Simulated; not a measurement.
# Nd2SeO6, r2SCAN: a self-consistent calculation at fixed positions

Program: an electronic-structure code (development build), plane waves with its own PAW datasets. The cell is a known structure type with other elements put in, at an estimated volume. It was generated, and needn't be a real material.

## Input

Lengths are in Å, energies in eV and positions fractional. Keys for the starting density, mixing and convergence are left out.

```yaml
crystal:
  lattice:
    - [0.0, 4.317706, 0.0]
    - [4.211995, 0.0, 0.0]
    - [2.105998, 2.158853, -6.823667]
  atoms:
    - { symbol: Nd, position: [0.66854, 0.16854, 0.66292] }
    - { symbol: Nd, position: [0.33146, 0.83146, 0.33708] }
    - { symbol: Se, position: [0.0, 0.5, 0.0] }
    - { symbol: O, position: [0.269, 0.3791, 0.8868] }
    - { symbol: O, position: [0.8442, 0.7341, 0.8868] }
    - { symbol: O, position: [0.731, 0.2659, 0.1132] }
    - { symbol: O, position: [0.1558, 0.6209, 0.1132] }
    - { symbol: O, position: [0.2421, 0.2421, 0.5158] }
    - { symbol: O, position: [0.7579, 0.7579, 0.4842] }
kpoints:
  mp_grid: { grid: [5, 5, 3], shift: [0.5, 0.0, 0.0] }
magnetization:
  spin_polarized: false
scf:
  occupations: { method: fermi_dirac }
  lower_state_search: standard
hamiltonian:
  pseudopotentials: { kind: paw }
  xc: r2scan
basis:
  ecutwfc: 500
```

## Result

- Free energy: -23572.3107 eV per cell, -2619.1456 eV per atom (its zero depends on the PAW datasets)
- Energy extrapolated to zero smearing: -23571.9365 eV per cell
- Valence electrons: 80
- k-points at the start of the run: 38
- Spin: not polarised

Electrons near each atom are the smooth valence density's integral over a sphere (radii in Å: Nd 1.40, Se 1.40, O 0.95). The spheres may overlap, only waves up to 11 Å⁻¹ are summed, and the values aren't ionic charges.

| Atom | Electrons |
|---|---|
| Nd 1 | 11.46 |
| Nd 2 | 11.46 |
| Se 3 | 23.29 |
| O 4 | 6.36 |
| O 5 | 6.36 |
| O 6 | 6.36 |
| O 7 | 6.36 |
| O 8 | 5.69 |
| O 9 | 5.69 |

Long-wave Fourier components of the smooth valence density, as its integral over the cell times exp(-iG·r), in electrons:

| h k l | d, Å | Re | Im |
|---|---|---|---|
| 0 0 1 | 6.824 | 8.06 | 0.00 |
| 1 0 0 | 4.117 | 8.75 | 0.00 |
| 1 0 1 | 4.117 | 8.75 | 0.00 |
| 0 1 1 | 4.025 | -11.8 | 0.00 |
| 0 1 0 | 4.025 | -11.8 | 0.00 |
| 0 0 2 | 3.412 | 17.0 | 0.00 |
| 1 0 2 | 3.132 | 25.2 | 0.00 |
| 1 0 -1 | 3.132 | 25.2 | 0.00 |
| 0 1 2 | 3.091 | -29.6 | 0.00 |
| 0 1 -1 | 3.091 | -29.6 | 0.00 |
| 1 1 1 | 3.015 | -16.3 | 0.00 |
| 1 -1 0 | 3.015 | -16.3 | 0.00 |
| 1 1 0 | 2.758 | -13.8 | 10.0 |
| 1 1 2 | 2.758 | -13.8 | -10.0 |

This state isn't known to be the ground state.
